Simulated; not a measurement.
# AgHg4Ti2, a composed functional +U: a self-consistent calculation at fixed positions

Program: an electronic-structure code (development build), plane waves with its own PAW datasets. The cell is a crystal's, with a point defect. It was generated, and needn't be a real material.

## Input

Lengths are in Å, energies in eV and positions fractional. Keys for the starting density, mixing and convergence are left out.

```yaml
crystal:
  lattice:
    - [4.158173, -0.004585, 0.020772]
    - [0.015736, 4.102613, 4.019825]
    - [0.024906, -4.119718, 4.037309]
  atoms:
    - { symbol: Ag, position: [0.000995, 0.510467, 0.486429] }
    - { symbol: Hg, position: [0.986981, 0.43134, 0.972707] }
    - { symbol: Hg, position: [0.987384, 0.025664, 0.483599] }
    - { symbol: Hg, position: [0.435436, 0.233832, 0.251328] }
    - { symbol: Hg, position: [0.445574, 0.749731, 0.773647] }
    - { symbol: Ti, position: [0.547986, 0.733918, 0.309374] }
    - { symbol: Ti, position: [0.57315, 0.265653, 0.75503] }
kpoints:
  mp_grid: { grid: [4, 3, 3], shift: [0.5, 0.0, 0.0] }
magnetization:
  spin_polarized: false
scf:
  occupations: { method: gaussian, width: 0.1738 }
  lower_state_search: "off"
hamiltonian:
  pseudopotentials: { kind: paw }
  xc: { exchange: { pbe: 0.73, b88: 0.27 }, correlation: pbe }
  hubbard:
    projectors: all-electron-ortho-atomic
    sites: [{ species: Ti, l: d, u_eff: 2.97 }]
basis:
  ecutwfc: 420
```

## Result

- Free energy: -67887.4493 eV per cell, -9698.2070 eV per atom (its zero depends on the PAW datasets)
- Energy extrapolated to zero smearing: -67887.4079 eV per cell
- Valence electrons: 123
- k-points at the start of the run: 18
- Spin: not polarised

Electrons near each atom are the smooth valence density's integral over a sphere (radii in Å: Ag 1.40, Hg 1.40, Ti 1.40). The spheres may overlap, only waves up to 11 Å⁻¹ are summed, and the values aren't ionic charges.

| Atom | Electrons |
|---|---|
| Ag 1 | 18.37 |
| Hg 2 | 18.89 |
| Hg 3 | 18.87 |
| Hg 4 | 18.86 |
| Hg 5 | 18.73 |
| Ti 6 | 10.79 |
| Ti 7 | 10.98 |

Eigenvalues of the Hubbard occupation matrices (for one spin):

- Ti 6 3d: 0.11 0.14 0.17 0.49 0.61
- Ti 7 3d: 0.12 0.17 0.18 0.46 0.62

Long-wave Fourier components of the smooth valence density, as its integral over the cell times exp(-iG·r), in electrons:

| h k l | d, Å | Re | Im |
|---|---|---|---|
| 0 0 1 | 5.767 | -17.9 | 0.29 |
| 0 1 0 | 5.742 | -15.7 | -8.84 |
| 1 0 0 | 4.158 | 0.64 | -2.20 |
| 0 1 -1 | 4.111 | -1.04 | -1.71 |
| 0 1 1 | 4.028 | -25.6 | -10.2 |
| 1 0 1 | 3.387 | -15.3 | -1.82 |
| 1 1 0 | 3.377 | -11.2 | -8.87 |
| 1 -1 0 | 3.359 | -13.3 | 6.77 |
| 1 0 -1 | 3.359 | -10.6 | -0.82 |
| 1 -1 1 | 2.927 | -23.3 | -13.8 |
| 1 1 -1 | 2.920 | -19.6 | -17.9 |
| 1 1 1 | 2.908 | 1.69 | 8.10 |
| 0 0 2 | 2.883 | -0.44 | 17.6 |
| 1 -1 -1 | 2.879 | -1.63 | 15.8 |

This state isn't known to be the ground state.
